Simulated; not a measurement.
# CoSe4SnCu2, PBE: a self-consistent calculation at fixed positions

Program: an electronic-structure code (development build), plane waves with its own PAW datasets. The cell is a slab in vacuum. It was generated, and needn't be a real material.

## Input

Lengths are in Å, energies in eV and positions fractional. Keys for the starting density, mixing and convergence are left out.

```yaml
crystal:
  lattice:
    - [5.599289, 0.0, 0.0]
    - [2.572081, 6.24487, 0.0]
    - [0.0, 0.0, 12.961267]
  atoms:
    - { symbol: Co, position: [0.886967, 0.204926, 0.250927] }
    - { symbol: Se, position: [0.662352, 0.096722, 0.367163] }
    - { symbol: Se, position: [0.01446, 0.482592, 0.244267] }
    - { symbol: Se, position: [0.305201, 0.874069, 0.175758] }
    - { symbol: Se, position: [0.542407, 0.354166, 0.071069] }
    - { symbol: Sn, position: [0.454575, 0.016654, 0.026082] }
    - { symbol: Cu, position: [0.582582, 0.825646, 0.316706] }
    - { symbol: Cu, position: [0.177178, 0.628205, 0.113051] }
kpoints:
  mp_grid: { grid: [4, 3, 1], shift: [0.5, 0.5, 0.0] }
magnetization:
  spin_polarized: false
scf:
  occupations: { method: fermi_dirac }
  lower_state_search: "off"
hamiltonian:
  pseudopotentials: { kind: paw }
  xc: pbe
basis:
  ecutwfc: 420
```

## Result

- Free energy: -46274.0735 eV per cell, -5784.2592 eV per atom (its zero depends on the PAW datasets)
- Energy extrapolated to zero smearing: -46273.8907 eV per cell
- Valence electrons: 133
- k-points at the start of the run: 6
- Spin: not polarised

Electrons near each atom are the smooth valence density's integral over a sphere (radii in Å: Co 1.39, Se 1.40, Sn 1.40, Cu 1.40). The spheres may overlap, only waves up to 11 Å⁻¹ are summed, and the values aren't ionic charges.

| Atom | Electrons |
|---|---|
| Co 1 | 16.43 |
| Se 2 | 15.11 |
| Se 3 | 14.98 |
| Se 4 | 15.25 |
| Se 5 | 15.00 |
| Sn 6 | 12.19 |
| Cu 7 | 18.52 |
| Cu 8 | 18.78 |

Long-wave Fourier components of the smooth valence density, as its integral over the cell times exp(-iG·r), in electrons:

| h k l | d, Å | Re | Im |
|---|---|---|---|
| 0 0 1 | 12.961 | 30.8 | -96.0 |
| 0 0 2 | 6.481 | -29.0 | -17.7 |
| 0 1 0 | 6.245 | 10.9 | 0.99 |
| 0 1 1 | 5.626 | -8.86 | -3.41 |
| 0 1 -1 | 5.626 | -16.6 | 7.17 |
| 1 0 0 | 5.177 | -18.2 | 1.05 |
| 1 1 0 | 5.038 | -2.90 | 5.99 |
| 1 0 1 | 4.808 | -3.06 | -27.8 |
| 1 0 -1 | 4.808 | -12.0 | -28.6 |
| 1 1 1 | 4.696 | 6.87 | 8.17 |
| 1 1 -1 | 4.696 | 14.8 | 5.00 |
| 0 1 2 | 4.497 | 7.92 | 19.2 |
| 0 1 -2 | 4.497 | -7.03 | -29.5 |
| 0 0 3 | 4.320 | 15.4 | -4.47 |

This state isn't known to be the ground state.
